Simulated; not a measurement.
# Dy2As4Ag2Ni2F4, a composed functional: a self-consistent calculation at fixed positions

Program: an electronic-structure code (development build), plane waves with its own PAW datasets. The cell is a stack of two films. It was generated, and needn't be a real material.

## Input

Lengths are in Å, energies in eV and positions fractional. Keys for the starting density, mixing and convergence are left out.

```yaml
crystal:
  lattice:
    - [4.298163, -0.053619, 0.013662]
    - [0.043896, -3.455386, -0.025851]
    - [0.049337, 0.114033, 15.553969]
  atoms:
    - { symbol: Dy, position: [0.805119, 0.377397, 0.080364] }
    - { symbol: Dy, position: [0.291446, 0.870243, 0.434389] }
    - { symbol: As, position: [0.827068, 0.826578, 0.591889] }
    - { symbol: As, position: [0.280026, 0.351094, 0.597213] }
    - { symbol: As, position: [0.283286, 0.84437, 0.144681] }
    - { symbol: As, position: [0.809047, 0.32785, 0.366646] }
    - { symbol: Ag, position: [0.803981, 0.845763, 0.259484] }
    - { symbol: Ag, position: [0.292355, 0.331758, 0.257616] }
    - { symbol: Ni, position: [0.002871, 0.732853, 0.721329] }
    - { symbol: Ni, position: [0.504323, 0.236217, 0.858434] }
    - { symbol: F, position: [0.300182, 0.704201, 0.803222] }
    - { symbol: F, position: [0.202968, 0.220354, 0.951372] }
    - { symbol: F, position: [0.692263, 0.71509, 0.916261] }
    - { symbol: F, position: [0.822914, 0.251044, 0.76987] }
kpoints:
  mp_grid: { grid: [4, 5, 2], shift: [0.0, 0.0, 0.0] }
magnetization:
  spin_polarized: false
scf:
  occupations: { method: fermi_dirac, width: 0.0751 }
  lower_state_search: "off"
hamiltonian:
  pseudopotentials: { kind: paw }
  xc:
    exchange: { pbe: { weight: 1.0, kappa: 1.176, mu: 0.2244 } }
    correlation: { pbe: { weight: 1.0, beta: 0.0504 } }
basis:
  ecutwfc: 420
```

## Result

- Free energy: -70874.4393 eV per cell, -5062.4599 eV per atom (its zero depends on the PAW datasets)
- Energy extrapolated to zero smearing: -70873.8574 eV per cell
- Valence electrons: 202
- k-points at the start of the run: 22
- Spin: not polarised

Electrons near each atom are the smooth valence density's integral over a sphere (radii in Å: Dy 1.40, As 1.40, Ag 1.40, Ni 1.38, F 0.96). The spheres may overlap, only waves up to 11 Å⁻¹ are summed, and the values aren't ionic charges.

| Atom | Electrons |
|---|---|
| Dy 1 | 17.87 |
| Dy 2 | 17.97 |
| As 3 | 14.15 |
| As 4 | 14.02 |
| As 5 | 14.37 |
| As 6 | 14.45 |
| Ag 7 | 18.47 |
| Ag 8 | 18.43 |
| Ni 9 | 18.01 |
| Ni 10 | 17.51 |
| F 11 | 6.74 |
| F 12 | 6.66 |
| F 13 | 6.65 |
| F 14 | 6.71 |

Long-wave Fourier components of the smooth valence density, as its integral over the cell times exp(-iG·r), in electrons:

| h k l | d, Å | Re | Im |
|---|---|---|---|
| 0 0 1 | 15.552 | -4.22 | -10.3 |
| 0 0 2 | 7.776 | -30.0 | 2.60 |
| 0 0 3 | 5.184 | -5.19 | 8.00 |
| 1 0 0 | 4.297 | 8.20 | -3.00 |
| 1 0 1 | 4.149 | -12.4 | 12.4 |
| 1 0 -1 | 4.135 | -11.6 | 8.14 |
| 0 0 4 | 3.888 | -14.1 | -11.3 |
| 1 0 2 | 3.772 | -11.9 | -26.8 |
| 1 0 -2 | 3.751 | -9.76 | 21.3 |
| 0 1 0 | 3.454 | -2.06 | -0.01 |
| 0 1 -1 | 3.383 | -3.51 | -12.9 |
| 0 1 1 | 3.361 | -13.8 | -21.7 |
| 1 0 3 | 3.319 | 32.2 | 1.33 |
| 1 0 -3 | 3.298 | 24.8 | 39.8 |

This state isn't known to be the ground state.
